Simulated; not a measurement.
# Al6As4, PBE: a self-consistent calculation at fixed positions

Program: an electronic-structure code (development build), plane waves with its own PAW datasets. The cell is a known structure type with other elements put in, at an estimated volume. It was generated, and needn't be a real material.

## Input

Lengths are in Å, energies in eV and positions fractional. Keys for the starting density, mixing and convergence are left out.

```yaml
crystal:
  lattice:
    - [6.007692, 0.0, 0.0]
    - [0.0, 6.007692, 0.0]
    - [0.0, 0.0, 6.007692]
  atoms:
    - { symbol: Al, position: [0.0, 0.5, 0.5] }
    - { symbol: Al, position: [0.0, 0.5, 0.0] }
    - { symbol: Al, position: [0.5, 0.0, 0.5] }
    - { symbol: Al, position: [0.0, 0.0, 0.5] }
    - { symbol: Al, position: [0.5, 0.0, 0.0] }
    - { symbol: Al, position: [0.5, 0.5, 0.0] }
    - { symbol: As, position: [0.25, 0.25, 0.25] }
    - { symbol: As, position: [0.25, 0.75, 0.75] }
    - { symbol: As, position: [0.75, 0.75, 0.25] }
    - { symbol: As, position: [0.75, 0.25, 0.75] }
kpoints:
  mp_grid: { grid: [3, 3, 3], shift: [0.0, 0.0, 0.0] }
magnetization:
  spin_polarized: false
scf:
  occupations: { method: fermi_dirac }
  lower_state_search: "off"
hamiltonian:
  pseudopotentials: { kind: paw }
  xc: pbe
basis:
  ecutwfc: 420
```

## Result

- Free energy: -22648.3872 eV per cell, -2264.8387 eV per atom (its zero depends on the PAW datasets)
- Energy extrapolated to zero smearing: -22648.3047 eV per cell
- Valence electrons: 78
- k-points at the start of the run: 4
- Spin: not polarised

Electrons near each atom are the smooth valence density's integral over a sphere (radii in Å: Al 1.40, As 1.40). The spheres may overlap, only waves up to 11 Å⁻¹ are summed, and the values aren't ionic charges.

| Atom | Electrons |
|---|---|
| Al 1 | 2.08 |
| Al 2 | 2.08 |
| Al 3 | 2.08 |
| Al 4 | 2.08 |
| Al 5 | 2.08 |
| Al 6 | 2.08 |
| As 7 | 14.23 |
| As 8 | 14.23 |
| As 9 | 14.23 |
| As 10 | 14.23 |

Long-wave Fourier components of the smooth valence density, as its integral over the cell times exp(-iG·r), in electrons:

| h k l | d, Å | Re | Im |
|---|---|---|---|
| 0 1 1 | 4.248 | -2.44 | 0.00 |
| 0 1 -1 | 4.248 | -2.44 | 0.00 |
| 1 0 1 | 4.248 | -2.44 | 0.00 |
| 1 0 -1 | 4.248 | -2.44 | 0.00 |
| 1 1 0 | 4.248 | -2.44 | 0.00 |
| 1 -1 0 | 4.248 | -2.44 | 0.00 |
| 1 1 1 | 3.469 | 0.00 | 44.0 |
| 1 1 -1 | 3.469 | 0.00 | -44.0 |
| 1 -1 1 | 3.469 | 0.00 | -44.0 |
| 1 -1 -1 | 3.469 | 0.00 | 44.0 |
| 0 0 2 | 3.004 | -37.3 | 0.00 |
| 0 2 0 | 3.004 | -37.3 | 0.00 |
| 2 0 0 | 3.004 | -37.3 | 0.00 |
| 1 1 2 | 2.453 | -0.11 | 0.00 |

This state isn't known to be the ground state.
